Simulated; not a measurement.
# Ge2BaAl2, ωPBEh: a self-consistent calculation at fixed positions

Program: an electronic-structure code (development build), plane waves with its own PAW datasets. The cell matches entry 1532740 of the Crystallography Open Database, at 1.002 times its volume per atom.

## Input

Lengths are in Å, energies in eV and positions fractional. Keys for the starting density, mixing and convergence are left out.

```yaml
crystal:
  lattice:
    - [0.0, 4.187789, 0.0]
    - [4.187789, 0.0, 0.0]
    - [2.093895, 2.093895, -6.731033]
  atoms:
    - { symbol: Ge, position: [0.36237, 0.36237, 0.27526] }
    - { symbol: Ge, position: [0.63763, 0.63763, 0.72474] }
    - { symbol: Ba, position: [0.0, 0.0, 0.0] }
    - { symbol: Al, position: [0.75, 0.25, 0.5] }
    - { symbol: Al, position: [0.25, 0.75, 0.5] }
kpoints:
  mp_grid: { grid: [3, 3, 2], shift: [0, 0, 0] }
magnetization:
  spin_polarized: false
scf:
  occupations: { method: cold, width: 0.0938 }
hamiltonian:
  pseudopotentials: { kind: paw }
  xc: wpbeh
basis:
  ecutwfc: 420
```

## Result

The hybrid ran on the mesh above. Its free energy and density were then corrected to a 5×5×3 mesh, by adding the change that a PBE run showed between the two meshes.

- Free energy: -15620.5090 eV per cell, -3124.1018 eV per atom (its zero depends on the PAW datasets)
- Valence electrons: 44
- k-points at the start of the run: 8
- Spin: not polarised

Electrons near each atom are the smooth valence density's integral over a sphere (radii in Å: Ge 1.40, Ba 1.40, Al 1.40). The spheres may overlap, only waves up to 11 Å⁻¹ are summed, and the values aren't ionic charges.

| Atom | Electrons |
|---|---|
| Ge 1 | 13.14 |
| Ge 2 | 13.14 |
| Ba 3 | 7.31 |
| Al 4 | 2.19 |
| Al 5 | 2.19 |

Long-wave Fourier components of the smooth valence density, as its integral over the cell times exp(-iG·r), in electrons:

| h k l | d, Å | Re | Im |
|---|---|---|---|
| 0 0 1 | 6.731 | -0.69 | 0.00 |
| 0 1 0 | 3.999 | -9.44 | 0.00 |
| 0 1 1 | 3.999 | -9.44 | 0.00 |
| 1 0 0 | 3.999 | -9.44 | 0.00 |
| 1 0 1 | 3.999 | -9.44 | 0.00 |
| 0 0 2 | 3.365 | -14.1 | 0.00 |
| 0 1 2 | 3.062 | 20.3 | 0.00 |
| 0 1 -1 | 3.062 | 20.3 | 0.00 |
| 1 0 2 | 3.062 | 20.3 | 0.00 |
| 1 0 -1 | 3.062 | 20.3 | 0.00 |
| 1 1 1 | 2.961 | 21.7 | 0.00 |
| 1 -1 0 | 2.961 | 21.7 | 0.00 |
| 1 1 2 | 2.711 | 0.42 | 0.00 |
| 1 1 0 | 2.711 | 0.43 | 0.00 |

This state isn't known to be the ground state.
